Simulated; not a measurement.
# Sm2N5Cl9, PBE: a self-consistent calculation at fixed positions

Program: an electronic-structure code (development build), plane waves with its own PAW datasets. The cell is a known structure type with other elements put in, then strained and with its atoms displaced. It was generated, and needn't be a real material.

## Input

Lengths are in Å, energies in eV and positions fractional. Keys for the starting density, mixing and convergence are left out.

```yaml
crystal:
  lattice:
    - [-0.011741, 6.486963, 0.015223]
    - [6.494655, -0.011741, 0.004379]
    - [3.236654, 3.220915, -7.082441]
  atoms:
    - { symbol: Sm, position: [0.520807, 0.018343, 0.976053] }
    - { symbol: Sm, position: [0.975437, 0.507387, 0.976514] }
    - { symbol: "N", position: [0.189622, 0.194634, 0.632766] }
    - { symbol: "N", position: [0.782322, 0.798903, 0.389045] }
    - { symbol: "N", position: [0.759938, 0.261204, 0.505057] }
    - { symbol: "N", position: [0.250089, 0.72891, 0.492351] }
    - { symbol: "N", position: [0.515438, 0.512127, 0.995711] }
    - { symbol: Cl, position: [0.425324, 0.408935, 0.717518] }
    - { symbol: Cl, position: [0.436617, 0.844387, 0.715162] }
    - { symbol: Cl, position: [0.860367, 0.867648, 0.669136] }
    - { symbol: Cl, position: [0.872748, 0.419854, 0.720994] }
    - { symbol: Cl, position: [0.538902, 0.138516, 0.315247] }
    - { symbol: Cl, position: [0.523831, 0.584572, 0.286723] }
    - { symbol: Cl, position: [0.138237, 0.563056, 0.317285] }
    - { symbol: Cl, position: [0.166058, 0.106482, 0.305719] }
    - { symbol: Cl, position: [0.045576, 0.99372, 0.003166] }
kpoints:
  mp_grid: { grid: [3, 3, 3], shift: [0.0, 0.5, 0.0] }
magnetization:
  spin_polarized: false
scf:
  occupations: { method: fermi_dirac }
  lower_state_search: "off"
hamiltonian:
  pseudopotentials: { kind: paw }
  xc: pbe
basis:
  ecutwfc: 420
```

## Result

- Free energy: -28095.4730 eV per cell, -1755.9671 eV per atom (its zero depends on the PAW datasets)
- Energy extrapolated to zero smearing: -28094.4185 eV per cell
- Valence electrons: 120
- k-points at the start of the run: 14
- Spin: not polarised

Electrons near each atom are the smooth valence density's integral over a sphere (radii in Å: Sm 1.40, N 1.02, Cl 1.28). The spheres may overlap, only waves up to 11 Å⁻¹ are summed, and the values aren't ionic charges.

| Atom | Electrons |
|---|---|
| Sm 1 | 13.47 |
| Sm 2 | 13.47 |
| N 3 | 4.08 |
| N 4 | 4.06 |
| N 5 | 4.10 |
| N 6 | 4.13 |
| N 7 | 4.21 |
| Cl 8 | 6.06 |
| Cl 9 | 6.08 |
| Cl 10 | 6.06 |
| Cl 11 | 6.13 |
| Cl 12 | 6.04 |
| Cl 13 | 6.06 |
| Cl 14 | 6.02 |
| Cl 15 | 6.05 |
| Cl 16 | 6.11 |

Long-wave Fourier components of the smooth valence density, as its integral over the cell times exp(-iG·r), in electrons:

| h k l | d, Å | Re | Im |
|---|---|---|---|
| 0 0 1 | 7.092 | 6.94 | 5.00 |
| 1 0 0 | 5.910 | -3.65 | -0.71 |
| 0 1 0 | 5.908 | -1.57 | -0.01 |
| 0 1 1 | 5.902 | 0.82 | -2.43 |
| 1 0 1 | 5.889 | -5.25 | 4.58 |
| 1 -1 0 | 4.598 | -12.0 | -2.54 |
| 1 1 1 | 4.581 | -10.6 | -6.42 |
| 1 -1 -1 | 3.862 | -10.1 | -0.94 |
| 1 1 0 | 3.856 | -11.8 | -0.51 |
| 1 -1 1 | 3.854 | -11.8 | -7.62 |
| 1 1 2 | 3.841 | -9.34 | -4.72 |
| 1 0 -1 | 3.829 | 2.59 | 0.66 |
| 0 1 -1 | 3.825 | -2.08 | -0.10 |
| 0 1 2 | 3.820 | 1.90 | -0.64 |

This state isn't known to be the ground state.
